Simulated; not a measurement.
# Rh3Cr3As3, PBE: a self-consistent calculation at fixed positions

Program: an electronic-structure code (development build), plane waves with its own PAW datasets. The cell is strained, with displaced atoms. It was generated, and needn't be a real material.

## Input

Lengths are in Å, energies in eV and positions fractional. Keys for the starting density, mixing and convergence are left out.

```yaml
crystal:
  lattice:
    - [6.823393, -0.210864, -0.016299]
    - [-3.59431, 5.601323, -0.132244]
    - [-0.009492, -0.094413, 3.715718]
  atoms:
    - { symbol: Rh, position: [0.255365, 0.988494, 0.000416] }
    - { symbol: Rh, position: [0.742395, 0.73314, 0.006048] }
    - { symbol: Rh, position: [0.983898, 0.225481, 0.003306] }
    - { symbol: Cr, position: [0.594741, 0.99253, 0.481577] }
    - { symbol: Cr, position: [0.400988, 0.406616, 0.493925] }
    - { symbol: Cr, position: [0.992341, 0.571806, 0.504386] }
    - { symbol: As, position: [0.991267, 0.002438, 0.509283] }
    - { symbol: As, position: [0.342943, 0.660139, 0.003723] }
    - { symbol: As, position: [0.675817, 0.328568, 0.02009] }
kpoints:
  mp_grid: { grid: [3, 4, 5], shift: [0.0, 0.5, 0.5] }
magnetization:
  spin_polarized: false
scf:
  occupations: { method: fermi_dirac }
  lower_state_search: "off"
hamiltonian:
  pseudopotentials: { kind: paw }
  xc: pbe
basis:
  ecutwfc: 420
```

## Result

- Free energy: -43909.6547 eV per cell, -4878.8505 eV per atom (its zero depends on the PAW datasets)
- Energy extrapolated to zero smearing: -43909.3861 eV per cell
- Valence electrons: 138
- k-points at the start of the run: 30
- Spin: not polarised

Electrons near each atom are the smooth valence density's integral over a sphere (radii in Å: Rh 1.40, Cr 1.40, As 1.40). The spheres may overlap, only waves up to 11 Å⁻¹ are summed, and the values aren't ionic charges.

| Atom | Electrons |
|---|---|
| Rh 1 | 16.30 |
| Rh 2 | 16.49 |
| Rh 3 | 16.53 |
| Cr 4 | 13.18 |
| Cr 5 | 13.12 |
| Cr 6 | 13.08 |
| As 7 | 14.63 |
| As 8 | 14.34 |
| As 9 | 14.39 |

Long-wave Fourier components of the smooth valence density, as its integral over the cell times exp(-iG·r), in electrons:

| h k l | d, Å | Re | Im |
|---|---|---|---|
| 1 -1 0 | 5.961 | 5.88 | 3.30 |
| 1 0 0 | 5.627 | 5.56 | 3.30 |
| 0 1 0 | 5.482 | 6.27 | -0.39 |
| 0 0 1 | 3.712 | 16.9 | -3.16 |
| 2 -1 0 | 3.406 | 6.61 | 2.25 |
| 1 -2 0 | 3.311 | 6.02 | -2.64 |
| 1 -1 1 | 3.182 | -3.29 | -0.46 |
| 0 1 -1 | 3.150 | -0.95 | 1.14 |
| 1 0 -1 | 3.146 | -6.08 | -1.76 |
| 1 1 0 | 3.138 | 9.42 | -5.93 |
| 1 -1 -1 | 3.121 | -3.49 | -3.07 |
| 1 0 1 | 3.053 | -2.58 | 3.42 |
| 0 1 1 | 3.003 | -2.97 | 1.64 |
| 2 -2 0 | 2.980 | 6.31 | 5.08 |

This state isn't known to be the ground state.
